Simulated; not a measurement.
# InLi2AuAg2La2Sb4, revPBE: a self-consistent calculation at fixed positions

Program: an electronic-structure code (development build), plane waves with its own PAW datasets. The cell is a stack of two films. It was generated, and needn't be a real material.

## Input

Lengths are in Å, energies in eV and positions fractional. Keys for the starting density, mixing and convergence are left out.

```yaml
crystal:
  lattice:
    - [4.457801, -0.024821, -0.075644]
    - [-0.024821, 4.332402, 0.109388]
    - [-0.246356, 0.356255, 14.399898]
  atoms:
    - { symbol: In, position: [0.424819, 0.984196, 0.191534] }
    - { symbol: Li, position: [0.400039, 0.594931, 0.084368] }
    - { symbol: Au, position: [0.968597, 0.978452, 0.052948] }
    - { symbol: Li, position: [0.964209, 0.470202, 0.182593] }
    - { symbol: Ag, position: [0.072264, 0.634017, 0.370262] }
    - { symbol: Ag, position: [0.537175, 0.18077, 0.347607] }
    - { symbol: La, position: [0.534371, 0.646909, 0.878447] }
    - { symbol: La, position: [0.075631, 0.191661, 0.508293] }
    - { symbol: Sb, position: [0.543629, 0.649686, 0.590498] }
    - { symbol: Sb, position: [0.048814, 0.163589, 0.813787] }
    - { symbol: Sb, position: [0.064475, 0.621622, 0.702748] }
    - { symbol: Sb, position: [0.578354, 0.161958, 0.710779] }
kpoints:
  mp_grid: { grid: [4, 4, 2], shift: [0.0, 0.5, 0.0] }
magnetization:
  spin_polarized: false
scf:
  occupations: { method: fermi_dirac }
  lower_state_search: "off"
hamiltonian:
  pseudopotentials: { kind: paw }
  xc: revpbe
basis:
  ecutwfc: 420
```

## Result

- Free energy: -72838.0493 eV per cell, -6069.8374 eV per atom (its zero depends on the PAW datasets)
- Energy extrapolated to zero smearing: -72837.9209 eV per cell
- Valence electrons: 158
- k-points at the start of the run: 16
- Spin: not polarised

Electrons near each atom are the smooth valence density's integral over a sphere (radii in Å: In 1.40, Li 1.40, Au 1.40, Ag 1.40, La 1.40, Sb 1.40). The spheres may overlap, only waves up to 11 Å⁻¹ are summed, and the values aren't ionic charges.

| Atom | Electrons |
|---|---|
| In 1 | 11.55 |
| Li 2 | 2.89 |
| Au 3 | 17.75 |
| Li 4 | 2.61 |
| Ag 5 | 18.06 |
| Ag 6 | 18.08 |
| La 7 | 8.31 |
| La 8 | 8.33 |
| Sb 9 | 13.38 |
| Sb 10 | 13.57 |
| Sb 11 | 13.53 |
| Sb 12 | 13.53 |

Long-wave Fourier components of the smooth valence density, as its integral over the cell times exp(-iG·r), in electrons:

| h k l | d, Å | Re | Im |
|---|---|---|---|
| 0 0 1 | 14.380 | -15.0 | 6.33 |
| 0 0 2 | 7.190 | -19.7 | 2.92 |
| 0 0 3 | 4.793 | 20.7 | -27.0 |
| 1 0 0 | 4.456 | 5.01 | -6.66 |
| 0 1 0 | 4.328 | 12.1 | -1.83 |
| 1 0 -1 | 4.297 | 17.4 | -1.83 |
| 1 0 1 | 4.216 | 6.30 | 7.45 |
| 0 1 1 | 4.203 | 23.3 | -9.91 |
| 0 1 -1 | 4.089 | 20.2 | 12.5 |
| 1 0 -2 | 3.846 | 7.58 | -2.49 |
| 0 1 2 | 3.792 | 13.3 | 4.26 |
| 1 0 2 | 3.732 | 17.0 | 9.43 |
| 0 1 -2 | 3.629 | -12.8 | 19.5 |
| 0 0 4 | 3.595 | -19.9 | -15.7 |

This state isn't known to be the ground state.
